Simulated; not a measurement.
# AuLa2Mg4, PBE: a self-consistent calculation at fixed positions

Program: an electronic-structure code (development build), plane waves with its own PAW datasets. The cell is a crystal's, with a point defect. It was generated, and needn't be a real material.

## Input

Lengths are in Å, energies in eV and positions fractional. Keys for the starting density, mixing and convergence are left out.

```yaml
crystal:
  lattice:
    - [4.584832, 0.121408, -0.002632]
    - [2.149835, -5.498814, -0.069199]
    - [0.004715, -0.103546, -8.194088]
  atoms:
    - { symbol: Au, position: [0.823125, 0.388074, 0.759416] }
    - { symbol: La, position: [0.156739, 0.860636, 0.76217] }
    - { symbol: La, position: [0.911272, 0.133649, 0.257654] }
    - { symbol: Mg, position: [0.288846, 0.280242, 0.969896] }
    - { symbol: Mg, position: [0.703441, 0.584481, 0.440243] }
    - { symbol: Mg, position: [0.594596, 0.732136, 0.089337] }
    - { symbol: Mg, position: [0.438512, 0.317795, 0.547427] }
kpoints:
  mp_grid: { grid: [4, 3, 3], shift: [0.0, 0.0, 0.0] }
magnetization:
  spin_polarized: false
scf:
  occupations: { method: fermi_dirac }
  lower_state_search: "off"
hamiltonian:
  pseudopotentials: { kind: paw }
  xc: pbe
basis:
  ecutwfc: 420
```

## Result

- Free energy: -33344.5206 eV per cell, -4763.5029 eV per atom (its zero depends on the PAW datasets)
- Energy extrapolated to zero smearing: -33344.4107 eV per cell
- Valence electrons: 81
- k-points at the start of the run: 19
- Spin: not polarised

Electrons near each atom are the smooth valence density's integral over a sphere (radii in Å: Au 1.40, La 1.40, Mg 1.40). The spheres may overlap, only waves up to 11 Å⁻¹ are summed, and the values aren't ionic charges.

| Atom | Electrons |
|---|---|
| Au 1 | 17.88 |
| La 2 | 8.16 |
| La 3 | 8.20 |
| Mg 4 | 8.94 |
| Mg 5 | 9.02 |
| Mg 6 | 8.84 |
| Mg 7 | 9.03 |

Long-wave Fourier components of the smooth valence density, as its integral over the cell times exp(-iG·r), in electrons:

| h k l | d, Å | Re | Im |
|---|---|---|---|
| 0 0 1 | 8.192 | 0.78 | 13.7 |
| 0 1 0 | 5.553 | -16.1 | -13.9 |
| 0 1 1 | 4.650 | 16.6 | -7.64 |
| 0 1 -1 | 4.544 | -2.34 | 12.3 |
| 1 0 0 | 4.314 | -3.20 | 12.8 |
| 1 1 0 | 4.159 | 2.88 | -20.2 |
| 0 0 2 | 4.096 | -3.00 | -0.04 |
| 1 0 -1 | 3.829 | -0.24 | -14.2 |
| 1 0 1 | 3.805 | 4.51 | -1.37 |
| 1 1 1 | 3.725 | -5.03 | 1.07 |
| 1 1 -1 | 3.691 | -11.3 | -8.63 |
| 0 1 2 | 3.336 | -1.29 | -1.18 |
| 0 1 -2 | 3.258 | -8.75 | 4.42 |
| 1 0 -2 | 2.982 | -20.6 | -19.1 |

This state isn't known to be the ground state.
